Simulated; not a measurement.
# F12As2Ba, a composed functional: a self-consistent calculation at fixed positions

Program: an electronic-structure code (development build), plane waves with its own PAW datasets. The cell is a known structure type with other elements put in, at an estimated volume, with no exact symmetry. It was generated, and needn't be a real material.

## Input

Lengths are in Å, energies in eV and positions fractional. Keys for the starting density, mixing and convergence are left out.

```yaml
crystal:
  lattice:
    - [4.846956, 0.0, 0.0]
    - [-2.246378, 4.505536, 0.0]
    - [-1.523165, -3.186549, 7.7972]
  atoms:
    - { symbol: F, position: [0.297, 0.864, 0.515] }
    - { symbol: As, position: [0.898, 0.617, 0.395] }
    - { symbol: As, position: [0.578, 0.264, 0.896] }
    - { symbol: F, position: [0.18, 0.017, 0.771] }
    - { symbol: F, position: [0.797, 0.852, 0.515] }
    - { symbol: F, position: [0.477, 0.5, 0.021] }
    - { symbol: F, position: [0.633, 0.482, 0.771] }
    - { symbol: F, position: [0.679, 0.029, 0.771] }
    - { symbol: F, position: [0.999, 0.382, 0.27] }
    - { symbol: F, position: [0.501, 0.37, 0.27] }
    - { symbol: F, position: [0.522, 0.047, 0.021] }
    - { symbol: F, position: [0.953, 0.835, 0.27] }
    - { symbol: F, position: [0.975, 0.511, 0.021] }
    - { symbol: Ba, position: [0.0, 0.0, 0.0] }
    - { symbol: F, position: [0.843, 0.4, 0.515] }
kpoints:
  mp_grid: { grid: [5, 4, 3], shift: [0.0, 0.5, 0.5] }
magnetization:
  spin_polarized: false
scf:
  occupations: { method: gaussian, width: 0.0108 }
  lower_state_search: "off"
hamiltonian:
  pseudopotentials: { kind: paw }
  xc: { exchange: slater, correlation: pbe }
basis:
  ecutwfc: 420
```

## Result

- Free energy: -24605.1303 eV per cell, -1640.3420 eV per atom (its zero depends on the PAW datasets)
- Energy extrapolated to zero smearing: -24605.1303 eV per cell
- Valence electrons: 124
- k-points at the start of the run: 30
- Spin: not polarised

Electrons near each atom are the smooth valence density's integral over a sphere (radii in Å: F 0.96, As 1.40, Ba 1.40). The spheres may overlap, only waves up to 11 Å⁻¹ are summed, and the values aren't ionic charges.

| Atom | Electrons |
|---|---|
| F 1 | 6.79 |
| As 2 | 18.99 |
| As 3 | 18.81 |
| F 4 | 6.81 |
| F 5 | 6.80 |
| F 6 | 6.81 |
| F 7 | 6.79 |
| F 8 | 6.80 |
| F 9 | 6.81 |
| F 10 | 6.82 |
| F 11 | 6.84 |
| F 12 | 6.81 |
| F 13 | 6.82 |
| Ba 14 | 7.70 |
| F 15 | 6.80 |

Long-wave Fourier components of the smooth valence density, as the integral over the cell of the density times exp(-iG·r), in electrons:

| h k l | d, Å | Re | Im |
|---|---|---|---|
| 0 0 1 | 7.797 | 7.96 | -0.98 |
| 0 1 -1 | 4.442 | -6.05 | -40.5 |
| 1 0 -1 | 4.254 | -18.5 | 15.8 |
| 1 -1 0 | 4.195 | -5.39 | -35.8 |
| 0 1 0 | 4.171 | -7.24 | -5.00 |
| 1 0 0 | 4.085 | 3.60 | 24.6 |
| 0 0 2 | 3.899 | 11.2 | 22.8 |
| 1 -1 1 | 3.750 | 3.08 | -0.62 |
| 1 -1 -1 | 3.642 | 2.39 | 3.43 |
| 0 1 -2 | 3.610 | -6.68 | 16.0 |
| 1 0 -2 | 3.461 | 11.4 | 2.25 |
| 0 1 1 | 3.207 | 11.1 | -4.43 |
| 1 0 1 | 3.203 | -21.2 | -22.8 |
| 1 -1 2 | 2.907 | 5.00 | -1.40 |

This state isn't known to be the ground state.
